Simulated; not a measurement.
# Ni3V, r2SCAN: a self-consistent calculation at fixed positions

Program: an electronic-structure code (development build), plane waves with its own PAW datasets. The cell is a slab in vacuum. It was generated, and needn't be a real material.

## Input

Lengths are in Å, energies in eV and positions fractional. Keys for the starting density, mixing and convergence are left out.

```yaml
crystal:
  lattice:
    - [4.889463, 0.0, 0.0]
    - [2.480746, 5.953231, 0.0]
    - [0.0, 0.0, 17.68624327]
  atoms:
    - { symbol: Ni, position: [0.262787, 0.74546, 0.51628191] }
    - { symbol: V, position: [0.724311, 0.771221, 0.51940048] }
    - { symbol: Ni, position: [0.676612, 0.419034, 0.48059952] }
    - { symbol: Ni, position: [0.186054, 0.397908, 0.48068835] }
kpoints:
  mp_grid: { grid: [4, 3, 1], shift: [0.5, 0.5, 0.0] }
magnetization:
  spin_polarized: false
scf:
  occupations: { method: gaussian, width: 0.0765 }
  lower_state_search: "off"
hamiltonian:
  pseudopotentials: { kind: paw }
  xc: r2scan
efield:
  axis: 3
  dipole_correction: true
  amplitude: 0.01
basis:
  ecutwfc: 500
```

## Result

- Free energy: -20442.5164 eV per cell, -5110.6291 eV per atom (its zero depends on the PAW datasets)
- Energy extrapolated to zero smearing: -20442.4911 eV per cell
- Valence electrons: 67
- k-points at the start of the run: 6
- Spin: not polarised

Electrons near each atom are the smooth valence density's integral over a sphere (radii in Å: Ni 1.38, V 1.40). The spheres may overlap, only waves up to 11 Å⁻¹ are summed, and the values aren't ionic charges.

| Atom | Electrons |
|---|---|
| Ni 1 | 17.43 |
| V 2 | 11.75 |
| Ni 3 | 17.35 |
| Ni 4 | 17.25 |

Long-wave Fourier components of the smooth valence density, as the integral over the cell of the density times exp(-iG·r), in electrons:

| h k l | d, Å | Re | Im |
|---|---|---|---|
| 0 0 1 | 17.686 | -65.8 | -0.97 |
| 0 0 2 | 8.843 | 62.4 | 1.90 |
| 0 1 0 | 5.953 | -27.0 | 9.75 |
| 0 0 3 | 5.895 | -57.3 | -2.76 |
| 0 1 1 | 5.642 | 21.5 | -6.13 |
| 0 1 -1 | 5.642 | 31.7 | -13.0 |
| 0 1 2 | 4.938 | -15.5 | 2.44 |
| 0 1 -2 | 4.938 | -35.2 | 15.8 |
| 1 1 0 | 4.532 | 5.03 | -2.25 |
| 1 0 0 | 4.513 | -3.65 | -6.16 |
| 0 0 4 | 4.422 | 51.1 | 3.50 |
| 1 1 1 | 4.391 | -5.00 | 2.70 |
| 1 1 -1 | 4.391 | -5.00 | 1.72 |
| 1 0 1 | 4.373 | 3.99 | 5.89 |

This state isn't known to be the ground state. Spin polarisation was switched off, and a magnetic state may lie much lower.
